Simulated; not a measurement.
# IrBi2ClO4, r2SCAN: a self-consistent calculation at fixed positions

Program: an electronic-structure code (development build), plane waves with its own PAW datasets. The cell is a known structure type with other elements put in, at an estimated volume. It was generated, and needn't be a real material.

## Input

Lengths are in Å, energies in eV and positions fractional. Keys for the starting density, mixing and convergence are left out.

```yaml
crystal:
  lattice:
    - [3.79062074, 0.0, 0.0]
    - [0.0, 3.79062074, 0.0]
    - [0.0, 0.0, 8.74630231]
  atoms:
    - { symbol: Ir, position: [0.0, 0.0, 0.0] }
    - { symbol: Bi, position: [0.5, 0.5, 0.7182] }
    - { symbol: Bi, position: [0.5, 0.5, 0.2818] }
    - { symbol: Cl, position: [0.0, 0.0, 0.5] }
    - { symbol: O, position: [0.5, 0.0, 0.842] }
    - { symbol: O, position: [0.0, 0.5, 0.842] }
    - { symbol: O, position: [0.5, 0.0, 0.158] }
    - { symbol: O, position: [0.0, 0.5, 0.158] }
kpoints:
  mp_grid: { grid: [5, 5, 2], shift: [0.0, 0.0, 0.0] }
magnetization:
  spin_polarized: false
scf:
  occupations: { method: fermi_dirac }
  lower_state_search: "off"
hamiltonian:
  pseudopotentials: { kind: paw }
  xc: r2scan
basis:
  ecutwfc: 500
```

## Result

- Free energy: -40124.3649 eV per cell, -5015.5456 eV per atom (its zero depends on the PAW datasets)
- Energy extrapolated to zero smearing: -40124.2767 eV per cell
- Valence electrons: 78
- k-points at the start of the run: 12
- Spin: not polarised

Electrons near each atom are the smooth valence density's integral over a sphere (radii in Å: Ir 1.40, Bi 1.40, Cl 1.28, O 0.95). The spheres may overlap, only waves up to 11 Å⁻¹ are summed, and the values aren't ionic charges.

| Atom | Electrons |
|---|---|
| Ir 1 | 15.41 |
| Bi 2 | 12.82 |
| Bi 3 | 12.82 |
| Cl 4 | 6.23 |
| O 5 | 5.67 |
| O 6 | 5.67 |
| O 7 | 5.67 |
| O 8 | 5.67 |

Long-wave Fourier components of the smooth valence density, as its integral over the cell times exp(-iG·r), in electrons:

| h k l | d, Å | Re | Im |
|---|---|---|---|
| 0 0 1 | 8.746 | 16.6 | 0.00 |
| 0 0 2 | 4.373 | -9.91 | 0.00 |
| 0 1 0 | 3.791 | -2.74 | 0.00 |
| 1 0 0 | 3.791 | -2.74 | 0.00 |
| 0 1 1 | 3.478 | 10.6 | 0.00 |
| 0 1 -1 | 3.478 | 10.6 | 0.00 |
| 1 0 1 | 3.478 | 10.6 | 0.00 |
| 1 0 -1 | 3.478 | 10.6 | 0.00 |
| 0 0 3 | 2.915 | -2.37 | 0.00 |
| 0 1 2 | 2.864 | 26.4 | 0.00 |
| 0 1 -2 | 2.864 | 26.4 | 0.00 |
| 1 0 2 | 2.864 | 26.4 | 0.00 |
| 1 0 -2 | 2.864 | 26.4 | 0.00 |
| 1 1 0 | 2.680 | 9.07 | 0.00 |

This state isn't known to be the ground state.
